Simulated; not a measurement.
# Cr4Sn8, PBE: a self-consistent calculation at fixed positions

Program: an electronic-structure code (development build), plane waves with its own PAW datasets. The cell is disordered. It was generated, and needn't be a real material.

## Input

Lengths are in Å, energies in eV and positions fractional. Keys for the starting density, mixing and convergence are left out.

```yaml
crystal:
  lattice:
    - [5.573422, 0.150883, -0.820801]
    - [-0.900343, 7.987166, -0.259606]
    - [-1.138561, -0.471449, 6.067659]
  atoms:
    - { symbol: Cr, position: [0.49323, 0.859898, 0.957441] }
    - { symbol: Cr, position: [0.95247, 0.415848, 0.473938] }
    - { symbol: Cr, position: [0.218564, 0.922475, 0.283566] }
    - { symbol: Cr, position: [0.386514, 0.353516, 0.342037] }
    - { symbol: Sn, position: [0.319472, 0.123836, 0.70178] }
    - { symbol: Sn, position: [0.727317, 0.372157, 0.790688] }
    - { symbol: Sn, position: [0.908077, 0.16689, 0.121471] }
    - { symbol: Sn, position: [0.701844, 0.093927, 0.460659] }
    - { symbol: Sn, position: [0.9238, 0.898678, 0.815165] }
    - { symbol: Sn, position: [0.345126, 0.511333, 0.889419] }
    - { symbol: Sn, position: [0.057442, 0.589917, 0.151964] }
    - { symbol: Sn, position: [0.751659, 0.736956, 0.369966] }
kpoints:
  mp_grid: { grid: [4, 3, 3], shift: [0.5, 0.5, 0.5] }
magnetization:
  spin_polarized: false
scf:
  occupations: { method: cold, width: 0.0252 }
  lower_state_search: "off"
hamiltonian:
  pseudopotentials: { kind: paw }
  xc: pbe
basis:
  ecutwfc: 420
```

## Result

- Free energy: -61692.9874 eV per cell, -5141.0823 eV per atom (its zero depends on the PAW datasets)
- Energy extrapolated to zero smearing: -61692.9867 eV per cell
- Valence electrons: 168
- k-points at the start of the run: 18
- Spin: not polarised

Electrons near each atom are the smooth valence density's integral over a sphere (radii in Å: Cr 1.40, Sn 1.40). The spheres may overlap, only waves up to 11 Å⁻¹ are summed, and the values aren't ionic charges.

| Atom | Electrons |
|---|---|
| Cr 1 | 13.02 |
| Cr 2 | 13.23 |
| Cr 3 | 13.14 |
| Cr 4 | 13.04 |
| Sn 5 | 12.31 |
| Sn 6 | 12.58 |
| Sn 7 | 12.45 |
| Sn 8 | 12.45 |
| Sn 9 | 12.39 |
| Sn 10 | 12.36 |
| Sn 11 | 12.46 |
| Sn 12 | 12.31 |

Long-wave Fourier components of the smooth valence density, as its integral over the cell times exp(-iG·r), in electrons:

| h k l | d, Å | Re | Im |
|---|---|---|---|
| 0 1 0 | 7.959 | 3.52 | -9.04 |
| 0 0 1 | 5.810 | -0.60 | -9.48 |
| 1 0 0 | 5.292 | 6.93 | 4.51 |
| 0 1 -1 | 4.985 | -7.40 | 14.4 |
| 1 0 -1 | 4.795 | 3.08 | 2.65 |
| 1 -1 0 | 4.659 | -6.84 | 1.09 |
| 0 1 1 | 4.446 | 7.44 | 19.3 |
| 1 1 0 | 4.191 | -2.73 | 5.60 |
| 1 -1 -1 | 4.117 | -6.70 | 9.85 |
| 1 1 -1 | 4.098 | 15.8 | -8.60 |
| 0 2 0 | 3.979 | 12.4 | 19.5 |
| 0 2 -1 | 3.483 | 10.4 | -9.15 |
| 1 0 1 | 3.387 | -7.70 | -21.8 |
| 1 -2 0 | 3.371 | 4.67 | -10.3 |

This state isn't known to be the ground state.
